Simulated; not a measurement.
# GaMn3N, a composed functional: a self-consistent calculation at fixed positions

Program: an electronic-structure code (development build), plane waves with its own PAW datasets. The cell is strained, with displaced atoms. It was generated, and needn't be a real material.

## Input

Lengths are in Å, energies in eV and positions fractional. Keys for the starting density, mixing and convergence are left out.

```yaml
crystal:
  lattice:
    - [3.889762, 0.018484, 0.011487]
    - [0.018484, 3.888311, 0.013146]
    - [0.011487, 0.013146, 3.879607]
  atoms:
    - { symbol: Ga, position: [0.991185, 0.995961, 0.993652] }
    - { symbol: Mn, position: [0.996009, 0.493359, 0.491187], spin: 4.5 }
    - { symbol: Mn, position: [0.47926, 0.987105, 0.508027], spin: -4.5 }
    - { symbol: Mn, position: [0.506595, 0.481276, 0.006268], spin: 4.5 }
    - { symbol: "N", position: [0.491242, 0.494377, 0.505085] }
kpoints:
  mp_grid: { grid: [5, 5, 5], shift: [0, 0, 0] }
magnetization:
  spin_polarized: true
scf:
  occupations: { method: fermi_dirac }
hamiltonian:
  pseudopotentials: { kind: paw }
  xc: { exchange: pbe, correlation: pbe, exx: { coeff: 0.12 } }
basis:
  ecutwfc: 420
```

## Result

- Free energy: -15863.3248 eV per cell, -3172.6650 eV per atom (its zero depends on the PAW datasets)
- Energy extrapolated to zero smearing: -15863.2944 eV per cell
- Valence electrons: 63
- k-points at the start of the run: 63
- Spin: collinear
- Total spin moment of the cell: about 3.1 μB

Electrons near each atom are the smooth valence density's integral over a sphere (radii in Å: Ga 1.40, Mn 1.40, N 1.02). The spheres may overlap, only waves up to 11 Å⁻¹ are summed, and the values aren't ionic charges. The spin moments are the program's own, from other spheres that don't overlap.

| Atom | Electrons | Spin moment, μB |
|---|---|---|
| Ga 1 | 12.29 | -0.07 |
| Mn 2 | 14.98 | 2.87 |
| Mn 3 | 14.96 | -2.91 |
| Mn 4 | 14.97 | 2.88 |
| N 5 | 5.26 | -0.02 |

Long-wave Fourier components of the smooth valence density, as the integral over the cell of the density times exp(-iG·r), in electrons:

| h k l | d, Å | Re | Im |
|---|---|---|---|
| 1 0 0 | 3.890 | -5.38 | -0.40 |
| 0 1 0 | 3.888 | -5.46 | -0.81 |
| 0 0 1 | 3.880 | -5.46 | 0.01 |
| 1 1 0 | 2.763 | 2.14 | -1.01 |
| 0 1 1 | 2.756 | 1.93 | 0.46 |
| 1 0 1 | 2.755 | 1.94 | 1.70 |
| 1 0 -1 | 2.739 | 1.77 | 2.51 |
| 0 1 -1 | 2.737 | 2.15 | -2.88 |
| 1 -1 0 | 2.737 | 1.83 | -1.56 |
| 1 1 1 | 2.260 | 30.1 | 3.45 |
| 1 1 -1 | 2.241 | 29.8 | 3.22 |
| 1 -1 -1 | 2.237 | 29.9 | -0.98 |
| 1 -1 1 | 2.236 | 29.8 | -0.78 |
| 2 0 0 | 1.945 | 30.3 | 2.61 |

This state isn't known to be the ground state.
